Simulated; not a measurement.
# Sn4S6, PBE: a self-consistent calculation at fixed positions

Program: an electronic-structure code (development build), plane waves with its own PAW datasets. The cell is a known structure type with other elements put in, at an estimated volume. It was generated, and needn't be a real material. It carries a charge of +1 e.

## Input

Lengths are in Å, energies in eV and positions fractional. Keys for the starting density, mixing and convergence are left out.

```yaml
crystal:
  lattice:
    - [0.0, 6.711587, 0.0]
    - [5.828429, -3.355794, 0.0]
    - [3.813819, 0.0, -6.30482]
  atoms:
    - { symbol: Sn, position: [0.44447, 0.08426, 0.87488] }
    - { symbol: Sn, position: [0.63979, 0.08426, 0.37488] }
    - { symbol: Sn, position: [0.13232, 0.40052, 0.88441] }
    - { symbol: Sn, position: [0.2682, 0.40052, 0.38441] }
    - { symbol: S, position: [0.0811, 0.99, 0.0162] }
    - { symbol: S, position: [0.9089, 0.99, 0.5162] }
    - { symbol: S, position: [0.2453, 0.6756, 0.5001] }
    - { symbol: S, position: [0.4303, 0.6756, 0.0001] }
    - { symbol: S, position: [0.7581, 0.3482, 0.9916] }
    - { symbol: S, position: [0.5901, 0.3482, 0.4916] }
kpoints:
  mp_grid: { grid: [3, 4, 3], shift: [0.0, 0.0, 0.0] }
magnetization:
  spin_polarized: false
scf:
  occupations: { method: cold, width: 0.032 }
  lower_state_search: "off"
hamiltonian:
  pseudopotentials: { kind: paw }
  xc: pbe
total_charge: 1
basis:
  ecutwfc: 420
```

## Result

- Free energy: -29515.5678 eV per cell, -2951.5568 eV per atom (its zero depends on the PAW datasets)
- Energy extrapolated to zero smearing: -29515.5675 eV per cell
- Valence electrons: 91
- k-points at the start of the run: 19
- Spin: not polarised

Electrons near each atom are the smooth valence density's integral over a sphere (radii in Å: Sn 1.40, S 1.32). The spheres may overlap, only waves up to 11 Å⁻¹ are summed, and the values aren't ionic charges.

| Atom | Electrons |
|---|---|
| Sn 1 | 12.46 |
| Sn 2 | 12.46 |
| Sn 3 | 12.45 |
| Sn 4 | 12.45 |
| S 5 | 5.40 |
| S 6 | 5.40 |
| S 7 | 5.42 |
| S 8 | 5.42 |
| S 9 | 5.41 |
| S 10 | 5.41 |

Long-wave Fourier components of the smooth valence density, as the integral over the cell of the density times exp(-iG·r), in electrons:

| h k l | d, Å | Re | Im |
|---|---|---|---|
| 1 0 0 | 5.568 | -11.3 | -14.1 |
| 1 -1 0 | 5.568 | -11.3 | 14.1 |
| 0 1 0 | 4.987 | 1.01 | -22.7 |
| 1 0 1 | 4.942 | 10.2 | -2.89 |
| 1 -1 -1 | 4.942 | -10.2 | -2.89 |
| 1 0 -1 | 3.679 | -1.81 | -8.66 |
| 1 -1 1 | 3.679 | 1.81 | -8.66 |
| 0 1 2 | 3.652 | 18.8 | -0.95 |
| 1 1 1 | 3.363 | -0.05 | -27.4 |
| 1 -2 -1 | 3.363 | 0.05 | -27.4 |
| 2 -1 0 | 3.356 | 26.2 | 0.00 |
| 1 -1 -2 | 3.163 | 11.0 | 11.1 |
| 1 0 2 | 3.163 | 11.0 | -11.1 |
| 0 0 2 | 3.152 | 19.0 | 33.2 |

This state isn't known to be the ground state.
